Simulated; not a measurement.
# O8Ga2Bi4, a composed functional: a self-consistent calculation at fixed positions

Program: an electronic-structure code (development build), plane waves with its own PAW datasets. The cell is a known structure type with other elements put in, at an estimated volume. It was generated, and needn't be a real material.

## Input

Lengths are in Å, energies in eV and positions fractional. Keys for the starting density, mixing and convergence are left out.

```yaml
crystal:
  lattice:
    - [-3.439278, 5.519095, 0.0]
    - [3.439278, 0.0, 5.982145]
    - [3.439278, 5.519095, 0.0]
  atoms:
    - { symbol: O, position: [0.2911, 0.084, 0.1729] }
    - { symbol: O, position: [0.7929, 0.084, 0.2431] }
    - { symbol: O, position: [0.2431, 0.416, 0.7929] }
    - { symbol: O, position: [0.1729, 0.416, 0.2911] }
    - { symbol: O, position: [0.7089, 0.916, 0.8271] }
    - { symbol: O, position: [0.2071, 0.916, 0.7569] }
    - { symbol: O, position: [0.7569, 0.584, 0.2071] }
    - { symbol: O, position: [0.8271, 0.584, 0.7089] }
    - { symbol: Ga, position: [0.125, 0.25, 0.125] }
    - { symbol: Ga, position: [0.875, 0.75, 0.875] }
    - { symbol: Bi, position: [0.4472, 0.25, 0.4472] }
    - { symbol: Bi, position: [0.8028, 0.25, 0.8028] }
    - { symbol: Bi, position: [0.5528, 0.75, 0.5528] }
    - { symbol: Bi, position: [0.1972, 0.75, 0.1972] }
kpoints:
  mp_grid: { grid: [4, 3, 4], shift: [0.5, 0.5, 0.5] }
magnetization:
  spin_polarized: false
scf:
  occupations: { method: fermi_dirac, width: 0.0433 }
  lower_state_search: "off"
hamiltonian:
  pseudopotentials: { kind: paw }
  xc: { exchange: r2scan, correlation: pbesol }
basis:
  ecutwfc: 500
```

## Result

- Free energy: -61848.6825 eV per cell, -4417.7630 eV per atom (its zero depends on the PAW datasets)
- Energy extrapolated to zero smearing: -61848.6701 eV per cell
- Valence electrons: 134
- k-points at the start of the run: 16
- Spin: not polarised

Electrons near each atom are the smooth valence density's integral over a sphere (radii in Å: O 0.95, Ga 1.40, Bi 1.40). The spheres may overlap, only waves up to 11 Å⁻¹ are summed, and the values aren't ionic charges.

| Atom | Electrons |
|---|---|
| O 1 | 5.73 |
| O 2 | 5.73 |
| O 3 | 5.73 |
| O 4 | 5.73 |
| O 5 | 5.73 |
| O 6 | 5.73 |
| O 7 | 5.73 |
| O 8 | 5.73 |
| Ga 9 | 13.50 |
| Ga 10 | 13.50 |
| Bi 11 | 12.61 |
| Bi 12 | 12.61 |
| Bi 13 | 12.61 |
| Bi 14 | 12.61 |

Long-wave Fourier components of the smooth valence density, as its integral over the cell times exp(-iG·r), in electrons:

| h k l | d, Å | Re | Im |
|---|---|---|---|
| 0 0 1 | 5.247 | 7.10 | 0.00 |
| 0 1 1 | 5.247 | -7.10 | 0.00 |
| 1 0 0 | 5.247 | 7.10 | 0.00 |
| 1 -1 0 | 5.247 | 7.10 | 0.00 |
| 1 1 1 | 4.056 | -0.57 | 0.00 |
| 1 -1 1 | 4.056 | 0.57 | 0.00 |
| 0 1 -1 | 3.293 | 15.9 | 0.00 |
| 0 2 1 | 3.293 | -15.9 | 0.00 |
| 1 1 0 | 3.293 | -15.9 | 0.00 |
| 1 -2 0 | 3.293 | -15.9 | 0.00 |
| 1 0 2 | 3.131 | -38.5 | 0.00 |
| 1 1 2 | 3.131 | -38.5 | 0.00 |
| 2 0 1 | 3.131 | -38.5 | 0.00 |
| 2 -1 1 | 3.131 | 38.5 | 0.00 |

This state isn't known to be the ground state.
